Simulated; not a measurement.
# Ag4Ga4Se8, revPBE: a self-consistent calculation at fixed positions

Program: an electronic-structure code (development build), plane waves with its own PAW datasets. The cell is a slab in vacuum. It was generated, and needn't be a real material.

## Input

Lengths are in Å, energies in eV and positions fractional. Keys for the starting density, mixing and convergence are left out.

```yaml
crystal:
  lattice:
    - [5.885733, 0.0, 0.0]
    - [2.934595, 6.115102, 0.0]
    - [0.0, 0.0, 26.20318414]
  atoms:
    - { symbol: Ag, position: [0.204185, 0.639603, 0.45538006] }
    - { symbol: Ag, position: [0.414128, 0.155626, 0.66649008] }
    - { symbol: Ag, position: [0.301616, 0.456415, 0.32438806] }
    - { symbol: Ag, position: [0.515168, 0.983375, 0.53216367] }
    - { symbol: Ga, position: [0.628757, 0.849219, 0.37090228] }
    - { symbol: Ga, position: [0.781786, 0.375858, 0.58186361] }
    - { symbol: Ga, position: [0.839361, 0.244369, 0.41729539] }
    - { symbol: Ga, position: [0.114006, 0.757548, 0.61602921] }
    - { symbol: Se, position: [0.189675, 0.140336, 0.34513595] }
    - { symbol: Se, position: [0.412353, 0.692411, 0.54650648] }
    - { symbol: Se, position: [0.134051, 0.261625, 0.49330595] }
    - { symbol: Se, position: [0.262087, 0.869408, 0.67561194] }
    - { symbol: Se, position: [0.732087, 0.980278, 0.44172755] }
    - { symbol: Se, position: [0.016861, 0.485699, 0.643857] }
    - { symbol: Se, position: [0.516026, 0.515901, 0.38818456] }
    - { symbol: Se, position: [0.789406, 0.067419, 0.59493482] }
kpoints:
  mp_grid: { grid: [4, 3, 1], shift: [0.5, 0.0, 0.0] }
magnetization:
  spin_polarized: false
scf:
  occupations: { method: cold, width: 0.0114 }
  lower_state_search: "off"
hamiltonian:
  pseudopotentials: { kind: paw }
  xc: revpbe
efield:
  axis: 3
  dipole_correction: true
  amplitude: -0.09
basis:
  ecutwfc: 420
```

## Result

- Free energy: -89319.0013 eV per cell, -5582.4376 eV per atom (its zero depends on the PAW datasets)
- Energy extrapolated to zero smearing: -89319.0013 eV per cell
- Valence electrons: 256
- k-points at the start of the run: 6
- Spin: not polarised

Electrons near each atom are the smooth valence density's integral over a sphere (radii in Å: Ag 1.40, Ga 1.40, Se 1.40). The spheres may overlap, only waves up to 11 Å⁻¹ are summed, and the values aren't ionic charges.

| Atom | Electrons |
|---|---|
| Ag 1 | 18.02 |
| Ag 2 | 18.03 |
| Ag 3 | 18.15 |
| Ag 4 | 18.29 |
| Ga 5 | 11.95 |
| Ga 6 | 12.25 |
| Ga 7 | 12.37 |
| Ga 8 | 12.82 |
| Se 9 | 14.98 |
| Se 10 | 15.21 |
| Se 11 | 14.98 |
| Se 12 | 15.27 |
| Se 13 | 15.25 |
| Se 14 | 15.15 |
| Se 15 | 15.55 |
| Se 16 | 15.49 |

Long-wave Fourier components of the smooth valence density, as its integral over the cell times exp(-iG·r), in electrons:

| h k l | d, Å | Re | Im |
|---|---|---|---|
| 0 0 1 | 26.203 | -193 | 7.73 |
| 0 0 2 | 13.102 | 56.1 | -7.65 |
| 0 0 3 | 8.734 | 47.8 | 0.30 |
| 0 0 4 | 6.551 | -59.4 | 6.49 |
| 0 1 0 | 6.115 | 10.4 | -8.02 |
| 0 1 1 | 5.955 | -18.4 | 23.0 |
| 0 1 -1 | 5.955 | -1.09 | -17.4 |
| 0 1 2 | 5.541 | 17.0 | -11.9 |
| 0 1 -2 | 5.541 | 0.17 | 26.5 |
| 1 0 0 | 5.306 | -18.5 | -34.5 |
| 1 1 0 | 5.301 | -1.05 | 10.5 |
| 0 0 5 | 5.241 | 9.81 | -6.23 |
| 1 0 1 | 5.201 | 14.7 | 24.3 |
| 1 0 -1 | 5.201 | 11.3 | 3.23 |

This state isn't known to be the ground state.
